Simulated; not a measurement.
# O6TaYSr2, r2SCAN: a self-consistent calculation at fixed positions

Program: an electronic-structure code (development build), plane waves with its own PAW datasets. The cell is a known structure type with other elements put in, then strained and with its atoms displaced. It was generated, and needn't be a real material.

## Input

Lengths are in Å, energies in eV and positions fractional. Keys for the starting density, mixing and convergence are left out.

```yaml
crystal:
  lattice:
    - [0.071922, 5.683544, 0.043647]
    - [5.686647, 0.071922, 0.056472]
    - [2.839235, 2.846779, -3.995504]
  atoms:
    - { symbol: O, position: [0.283831, 0.24268, 0.005613] }
    - { symbol: O, position: [0.235342, 0.722453, 0.003486] }
    - { symbol: O, position: [0.719507, 0.75649, 0.006142] }
    - { symbol: O, position: [0.756282, 0.272568, 0.002721] }
    - { symbol: Ta, position: [0.503861, 0.499508, 0.001614] }
    - { symbol: O, position: [0.266275, 0.270879, 0.456735] }
    - { symbol: O, position: [0.721992, 0.736838, 0.535336] }
    - { symbol: "Y", position: [0.999232, 0.999928, 0.009219] }
    - { symbol: Sr, position: [0.752262, 0.249343, 0.504627] }
    - { symbol: Sr, position: [0.251511, 0.750831, 0.498302] }
kpoints:
  mp_grid: { grid: [4, 4, 5], shift: [0.5, 0.0, 0.0] }
magnetization:
  spin_polarized: false
scf:
  occupations: { method: fermi_dirac, width: 0.0404 }
  lower_state_search: "off"
hamiltonian:
  pseudopotentials: { kind: paw }
  xc: r2scan
basis:
  ecutwfc: 500
```

## Result

- Free energy: -24343.1801 eV per cell, -2434.3180 eV per atom (its zero depends on the PAW datasets)
- Energy extrapolated to zero smearing: -24343.1801 eV per cell
- Valence electrons: 80
- k-points at the start of the run: 40
- Spin: not polarised

Electrons near each atom are the smooth valence density's integral over a sphere (radii in Å: O 0.95, Ta 1.40, Y 1.40, Sr 1.40). The spheres may overlap, only waves up to 11 Å⁻¹ are summed, and the values aren't ionic charges.

| Atom | Electrons |
|---|---|
| O 1 | 5.85 |
| O 2 | 5.86 |
| O 3 | 5.83 |
| O 4 | 5.88 |
| Ta 5 | 12.68 |
| O 6 | 5.88 |
| O 7 | 5.87 |
| Y 8 | 9.61 |
| Sr 9 | 8.00 |
| Sr 10 | 8.00 |

Long-wave Fourier components of the smooth valence density, as the integral over the cell of the density times exp(-iG·r), in electrons:

| h k l | d, Å | Re | Im |
|---|---|---|---|
| 0 1 0 | 4.694 | -3.89 | 0.00 |
| 1 0 0 | 4.683 | -4.51 | 0.23 |
| 1 0 1 | 4.617 | -4.48 | -0.06 |
| 0 1 1 | 4.609 | -4.04 | -0.37 |
| 1 1 1 | 4.070 | 13.6 | 0.74 |
| 0 0 1 | 4.045 | 14.1 | -1.24 |
| 1 -1 0 | 3.969 | 13.3 | 0.34 |
| 1 1 0 | 2.905 | 11.4 | 0.11 |
| 0 2 1 | 2.842 | 11.3 | -0.43 |
| 2 0 1 | 2.841 | 11.6 | 0.17 |
| 1 -1 1 | 2.837 | 10.8 | -1.78 |
| 1 1 2 | 2.834 | 11.0 | -0.87 |
| 1 -1 -1 | 2.828 | 10.9 | -0.19 |
| 1 2 1 | 2.465 | -3.65 | -0.24 |

This state isn't known to be the ground state.
